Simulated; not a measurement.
# Ag2Se8Cl2Sc4, r2SCAN: a self-consistent calculation at fixed positions

Program: an electronic-structure code (development build), plane waves with its own PAW datasets. The cell is a known structure type with other elements put in, then strained and with its atoms displaced. It was generated, and needn't be a real material.

## Input

Lengths are in Å, energies in eV and positions fractional. Keys for the starting density, mixing and convergence are left out.

```yaml
crystal:
  lattice:
    - [-5.803114, -0.073193, 0.055394]
    - [2.794428, 0.065829, 11.05643]
    - [2.983072, 6.396565, -0.010863]
  atoms:
    - { symbol: Ag, position: [0.624853, 0.251191, 0.254116] }
    - { symbol: Ag, position: [0.374154, 0.749917, 0.750514] }
    - { symbol: Se, position: [0.761442, 0.126892, 0.044342] }
    - { symbol: Se, position: [0.385164, 0.124754, 0.457884] }
    - { symbol: Se, position: [0.087718, 0.373773, 0.464351] }
    - { symbol: Se, position: [0.30777, 0.372799, 0.054924] }
    - { symbol: Se, position: [0.24526, 0.8693, 0.966004] }
    - { symbol: Se, position: [0.621494, 0.869777, 0.538025] }
    - { symbol: Se, position: [0.930314, 0.630691, 0.549463] }
    - { symbol: Se, position: [0.710114, 0.627552, 0.954034] }
    - { symbol: Cl, position: [0.127774, 0.241813, 0.240559] }
    - { symbol: Cl, position: [0.881205, 0.756992, 0.7541] }
    - { symbol: Sc, position: [0.051052, 0.104336, 0.748633] }
    - { symbol: Sc, position: [0.686559, 0.383467, 0.759979] }
    - { symbol: Sc, position: [0.9374, 0.878555, 0.249646] }
    - { symbol: Sc, position: [0.304926, 0.617096, 0.250137] }
kpoints:
  mp_grid: { grid: [4, 2, 3], shift: [0.0, 0.5, 0.0] }
magnetization:
  spin_polarized: false
scf:
  occupations: { method: cold, width: 0.2008 }
  lower_state_search: "off"
hamiltonian:
  pseudopotentials: { kind: paw }
  xc: r2scan
basis:
  ecutwfc: 500
```

## Result

- Free energy: -69755.8986 eV per cell, -4359.7437 eV per atom (its zero depends on the PAW datasets)
- Energy extrapolated to zero smearing: -69755.8804 eV per cell
- Valence electrons: 224
- k-points at the start of the run: 12
- Spin: not polarised

Electrons near each atom are the smooth valence density's integral over a sphere (radii in Å: Ag 1.40, Se 1.40, Cl 1.28, Sc 1.40). The spheres may overlap, only waves up to 11 Å⁻¹ are summed, and the values aren't ionic charges.

| Atom | Electrons |
|---|---|
| Ag 1 | 18.27 |
| Ag 2 | 18.27 |
| Se 3 | 15.12 |
| Se 4 | 15.11 |
| Se 5 | 15.01 |
| Se 6 | 15.11 |
| Se 7 | 15.14 |
| Se 8 | 15.12 |
| Se 9 | 15.08 |
| Se 10 | 15.08 |
| Cl 11 | 6.67 |
| Cl 12 | 6.71 |
| Sc 13 | 9.12 |
| Sc 14 | 9.09 |
| Sc 15 | 9.13 |
| Sc 16 | 9.11 |

Long-wave Fourier components of the smooth valence density, as its integral over the cell times exp(-iG·r), in electrons:

| h k l | d, Å | Re | Im |
|---|---|---|---|
| 0 1 0 | 11.082 | 0.69 | 1.82 |
| 0 0 1 | 6.358 | 0.19 | -0.88 |
| 0 2 0 | 5.541 | -44.0 | 0.43 |
| 0 1 1 | 5.529 | -43.2 | -0.34 |
| 0 1 -1 | 5.502 | 42.3 | 0.71 |
| 1 0 -1 | 5.200 | -6.17 | -0.60 |
| 1 -1 -1 | 5.164 | 10.2 | -1.21 |
| 1 0 0 | 5.111 | -8.53 | -0.41 |
| 1 -1 0 | 5.066 | -7.63 | -1.24 |
| 1 1 -1 | 4.354 | 12.1 | -2.44 |
| 1 1 0 | 4.308 | -6.65 | 3.60 |
| 1 -2 -1 | 4.291 | -10.8 | 2.56 |
| 1 -2 0 | 4.228 | -8.86 | 2.14 |
| 0 2 1 | 4.189 | 1.27 | 1.25 |

This state isn't known to be the ground state.
